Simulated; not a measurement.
# H2Sb4Se8Br2, PBE: a self-consistent calculation at fixed positions

Program: an electronic-structure code (development build), plane waves with its own PAW datasets. The cell is a known structure type with other elements put in, at an estimated volume. It was generated, and needn't be a real material.

## Input

Lengths are in Å, energies in eV and positions fractional. Keys for the starting density, mixing and convergence are left out.

```yaml
crystal:
  lattice:
    - [0.0, 3.914448, 0.0]
    - [10.158785, -1.957224, 0.0]
    - [-4.651209, 1.957224, -10.297463]
  atoms:
    - { symbol: H, position: [0.33726, 0.11451, 0.43999] }
    - { symbol: H, position: [0.66274, 0.88549, 0.56001] }
    - { symbol: Sb, position: [0.04708, 0.31675, 0.22259] }
    - { symbol: Sb, position: [0.95292, 0.68325, 0.77741] }
    - { symbol: Sb, position: [0.29768, 0.68734, 0.09198] }
    - { symbol: Sb, position: [0.70232, 0.31266, 0.90802] }
    - { symbol: Se, position: [0.21209, 0.07956, 0.65538] }
    - { symbol: Se, position: [0.78791, 0.92044, 0.34462] }
    - { symbol: Se, position: [0.67978, 0.50055, 0.14099] }
    - { symbol: Se, position: [0.32022, 0.49945, 0.85901] }
    - { symbol: Se, position: [0.46155, 0.1378, 0.2147] }
    - { symbol: Se, position: [0.53845, 0.8622, 0.7853] }
    - { symbol: Se, position: [0.0972, 0.17155, 0.97715] }
    - { symbol: Se, position: [0.9028, 0.82845, 0.02285] }
    - { symbol: Br, position: [0.89565, 0.3259, 0.5346] }
    - { symbol: Br, position: [0.10435, 0.6741, 0.4654] }
kpoints:
  mp_grid: { grid: [5, 2, 2], shift: [0.0, 0.5, 0.5] }
magnetization:
  spin_polarized: false
scf:
  occupations: { method: fermi_dirac, width: 0.0893 }
  lower_state_search: "off"
hamiltonian:
  pseudopotentials: { kind: paw }
  xc: pbe
basis:
  ecutwfc: 420
```

## Result

- Free energy: -75284.0998 eV per cell, -4705.2562 eV per atom (its zero depends on the PAW datasets)
- Energy extrapolated to zero smearing: -75283.9193 eV per cell
- Valence electrons: 204
- k-points at the start of the run: 10
- Spin: not polarised

Electrons near each atom are the smooth valence density's integral over a sphere (radii in Å: H 0.66, Sb 1.40, Se 1.40, Br 1.40). The spheres may overlap, only waves up to 11 Å⁻¹ are summed, and the values aren't ionic charges.

| Atom | Electrons |
|---|---|
| H 1 | 0.37 |
| H 2 | 0.37 |
| Sb 3 | 13.01 |
| Sb 4 | 13.01 |
| Sb 5 | 12.99 |
| Sb 6 | 12.99 |
| Se 7 | 14.52 |
| Se 8 | 14.52 |
| Se 9 | 15.04 |
| Se 10 | 15.04 |
| Se 11 | 14.88 |
| Se 12 | 14.88 |
| Se 13 | 15.02 |
| Se 14 | 15.02 |
| Br 15 | 5.89 |
| Br 16 | 5.89 |

Long-wave Fourier components of the smooth valence density, as its integral over the cell times exp(-iG·r), in electrons:

| h k l | d, Å | Re | Im |
|---|---|---|---|
| 0 0 1 | 10.297 | 53.3 | 0.00 |
| 0 1 0 | 9.258 | 3.91 | 0.00 |
| 0 1 -1 | 8.958 | -6.47 | 0.00 |
| 0 1 1 | 5.799 | -34.8 | 0.00 |
| 0 1 -2 | 5.580 | -0.57 | 0.00 |
| 0 0 2 | 5.149 | -16.3 | 0.00 |
| 0 2 -1 | 5.075 | -19.6 | 0.00 |
| 0 2 0 | 4.629 | -15.0 | 0.00 |
| 0 2 -2 | 4.479 | 12.6 | 0.00 |
| 0 1 2 | 3.873 | -8.53 | 0.00 |
| 1 0 0 | 3.824 | 11.0 | 0.00 |
| 1 -1 1 | 3.824 | 11.0 | 0.00 |
| 0 1 -3 | 3.763 | -13.3 | 0.00 |
| 1 0 1 | 3.709 | 12.6 | 0.00 |

This state isn't known to be the ground state.
